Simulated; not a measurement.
# Ru2Cl6, PBE: a self-consistent calculation at fixed positions

Program: an electronic-structure code (development build), plane waves with its own PAW datasets. The cell is a known structure type with other elements put in, at an estimated volume. It was generated, and needn't be a real material.

## Input

Lengths are in Å, energies in eV and positions fractional. Keys for the starting density, mixing and convergence are left out.

```yaml
crystal:
  lattice:
    - [0.0, -3.587328, 5.268071]
    - [2.926665, -2.074487, -5.268071]
    - [4.01323, 2.074487, 5.268071]
  atoms:
    - { symbol: Ru, position: [0.0, 0.0, 0.0] }
    - { symbol: Ru, position: [0.5, 0.5, 0.5] }
    - { symbol: Cl, position: [0.4, 0.9, 0.75] }
    - { symbol: Cl, position: [0.1, 0.25, 0.75] }
    - { symbol: Cl, position: [0.75, 0.6, 0.75] }
    - { symbol: Cl, position: [0.6, 0.1, 0.25] }
    - { symbol: Cl, position: [0.9, 0.75, 0.25] }
    - { symbol: Cl, position: [0.25, 0.4, 0.25] }
kpoints:
  mp_grid: { grid: [4, 4, 3], shift: [0.5, 0.5, 0.5] }
magnetization:
  spin_polarized: false
scf:
  occupations: { method: gaussian, width: 0.0328 }
  lower_state_search: "off"
hamiltonian:
  pseudopotentials: { kind: paw }
  xc: pbe
basis:
  ecutwfc: 420
```

## Result

- Free energy: -18236.3563 eV per cell, -2279.5445 eV per atom (its zero depends on the PAW datasets)
- Energy extrapolated to zero smearing: -18236.3506 eV per cell
- Valence electrons: 74
- k-points at the start of the run: 16
- Spin: not polarised

Electrons near each atom are the smooth valence density's integral over a sphere (radii in Å: Ru 1.40, Cl 1.28). The spheres may overlap, only waves up to 11 Å⁻¹ are summed, and the values aren't ionic charges.

| Atom | Electrons |
|---|---|
| Ru 1 | 14.62 |
| Ru 2 | 14.62 |
| Cl 3 | 6.11 |
| Cl 4 | 6.11 |
| Cl 5 | 6.11 |
| Cl 6 | 6.11 |
| Cl 7 | 6.11 |
| Cl 8 | 6.11 |

Long-wave Fourier components of the smooth valence density, as the integral over the cell of the density times exp(-iG·r), in electrons:

| h k l | d, Å | Re | Im |
|---|---|---|---|
| 0 1 -1 | 4.680 | 26.9 | 0.00 |
| 1 -1 0 | 4.680 | 26.9 | 0.00 |
| 1 0 1 | 4.680 | 26.9 | 0.00 |
| 1 0 -1 | 3.447 | 19.7 | 0.00 |
| 0 1 1 | 3.447 | 19.7 | 0.00 |
| 1 -1 2 | 3.447 | 19.7 | 0.00 |
| 1 -2 1 | 3.187 | 8.95 | 0.00 |
| 1 1 0 | 3.187 | 8.96 | 0.00 |
| 2 -1 1 | 3.187 | 8.95 | 0.00 |
| 0 0 2 | 2.942 | -1.27 | 0.00 |
| 1 -2 0 | 2.802 | -15.9 | 0.00 |
| 1 -2 2 | 2.802 | 15.9 | 0.00 |
| 1 1 1 | 2.802 | 15.9 | 0.00 |
| 1 1 -1 | 2.802 | -15.9 | 0.00 |

This state isn't known to be the ground state.
